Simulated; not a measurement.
# Ca2S2O14B2Li2Cd2, PBE: a self-consistent calculation at fixed positions

Program: an electronic-structure code (development build), plane waves with its own PAW datasets. The cell is a stack of two films. It was generated, and needn't be a real material.

## Input

Lengths are in Å, energies in eV and positions fractional. Keys for the starting density, mixing and convergence are left out.

```yaml
crystal:
  lattice:
    - [5.068042, -0.001745, 0.006795]
    - [-0.021911, 6.686525, 0.012477]
    - [0.013399, 0.0187, 10.002363]
  atoms:
    - { symbol: Ca, position: [0.755512, 0.762442, 0.069082] }
    - { symbol: Ca, position: [0.151539, 0.250988, 0.417809] }
    - { symbol: S, position: [0.368893, 0.744279, 0.311467] }
    - { symbol: S, position: [0.598329, 0.247812, 0.175515] }
    - { symbol: O, position: [0.206992, 0.976578, 0.366435] }
    - { symbol: O, position: [0.767848, 0.065336, 0.08869] }
    - { symbol: O, position: [0.209209, 0.570711, 0.395311] }
    - { symbol: O, position: [0.789232, 0.464566, 0.08465] }
    - { symbol: O, position: [0.676008, 0.762609, 0.333387] }
    - { symbol: O, position: [0.641661, 0.24951, 0.324756] }
    - { symbol: O, position: [0.262284, 0.76579, 0.148199] }
    - { symbol: O, position: [0.260524, 0.263071, 0.133781] }
    - { symbol: B, position: [0.983195, 0.430959, 0.821443] }
    - { symbol: B, position: [0.814662, 0.142334, 0.5827] }
    - { symbol: O, position: [0.826424, 0.546137, 0.755578] }
    - { symbol: O, position: [0.984042, 0.014371, 0.630092] }
    - { symbol: O, position: [0.260788, 0.379399, 0.790213] }
    - { symbol: O, position: [0.570868, 0.162375, 0.608507] }
    - { symbol: Li, position: [0.307352, 0.067582, 0.744095] }
    - { symbol: Li, position: [0.529757, 0.461383, 0.664954] }
    - { symbol: Cd, position: [0.833725, 0.854183, 0.837483] }
    - { symbol: Cd, position: [0.01013, 0.652795, 0.54965] }
    - { symbol: O, position: [0.405104, 0.94281, 0.891839] }
    - { symbol: O, position: [0.884856, 0.275733, 0.942549] }
kpoints:
  mp_grid: { grid: [4, 3, 2], shift: [0.5, 0.5, 0.5] }
magnetization:
  spin_polarized: false
scf:
  occupations: { method: fermi_dirac }
  lower_state_search: "off"
hamiltonian:
  pseudopotentials: { kind: paw }
  xc: pbe
basis:
  ecutwfc: 420
```

## Result

- Free energy: -30601.1703 eV per cell, -1275.0488 eV per atom (its zero depends on the PAW datasets)
- Energy extrapolated to zero smearing: -30601.0494 eV per cell
- Valence electrons: 168
- k-points at the start of the run: 12
- Spin: not polarised

Electrons near each atom are the smooth valence density's integral over a sphere (radii in Å: Ca 1.40, S 1.32, O 0.95, B 1.15, Li 1.40, Cd 1.40). The spheres may overlap, only waves up to 11 Å⁻¹ are summed, and the values aren't ionic charges.

| Atom | Electrons |
|---|---|
| Ca 1 | 8.92 |
| Ca 2 | 8.83 |
| S 3 | 7.04 |
| S 4 | 6.83 |
| O 5 | 5.63 |
| O 6 | 5.64 |
| O 7 | 5.85 |
| O 8 | 5.49 |
| O 9 | 5.69 |
| O 10 | 5.82 |
| O 11 | 5.55 |
| O 12 | 5.45 |
| B 13 | 4.54 |
| B 14 | 5.14 |
| O 15 | 5.93 |
| O 16 | 5.85 |
| O 17 | 5.66 |
| O 18 | 5.88 |
| Li 19 | 3.73 |
| Li 20 | 3.41 |
| Cd 21 | 18.66 |
| Cd 22 | 18.83 |
| O 23 | 5.42 |
| O 24 | 5.40 |

Long-wave Fourier components of the smooth valence density, as its integral over the cell times exp(-iG·r), in electrons:

| h k l | d, Å | Re | Im |
|---|---|---|---|
| 0 0 1 | 10.002 | -3.37 | 4.78 |
| 0 1 0 | 6.686 | 4.80 | 12.7 |
| 0 1 1 | 5.568 | 3.75 | 2.18 |
| 0 1 -1 | 5.549 | 17.1 | -3.69 |
| 1 0 0 | 5.068 | 23.9 | 15.6 |
| 0 0 2 | 5.001 | -0.65 | 3.85 |
| 1 0 1 | 4.526 | -26.1 | 41.9 |
| 1 0 -1 | 4.516 | 2.26 | 5.05 |
| 1 -1 0 | 4.046 | 2.04 | -10.1 |
| 1 1 0 | 4.032 | -19.5 | 21.2 |
| 0 1 2 | 4.012 | -10.4 | 10.1 |
| 0 1 -2 | 3.998 | 2.33 | -5.98 |
| 1 -1 -1 | 3.751 | 3.71 | 1.07 |
| 1 -1 1 | 3.751 | 15.8 | 22.5 |

This state isn't known to be the ground state.
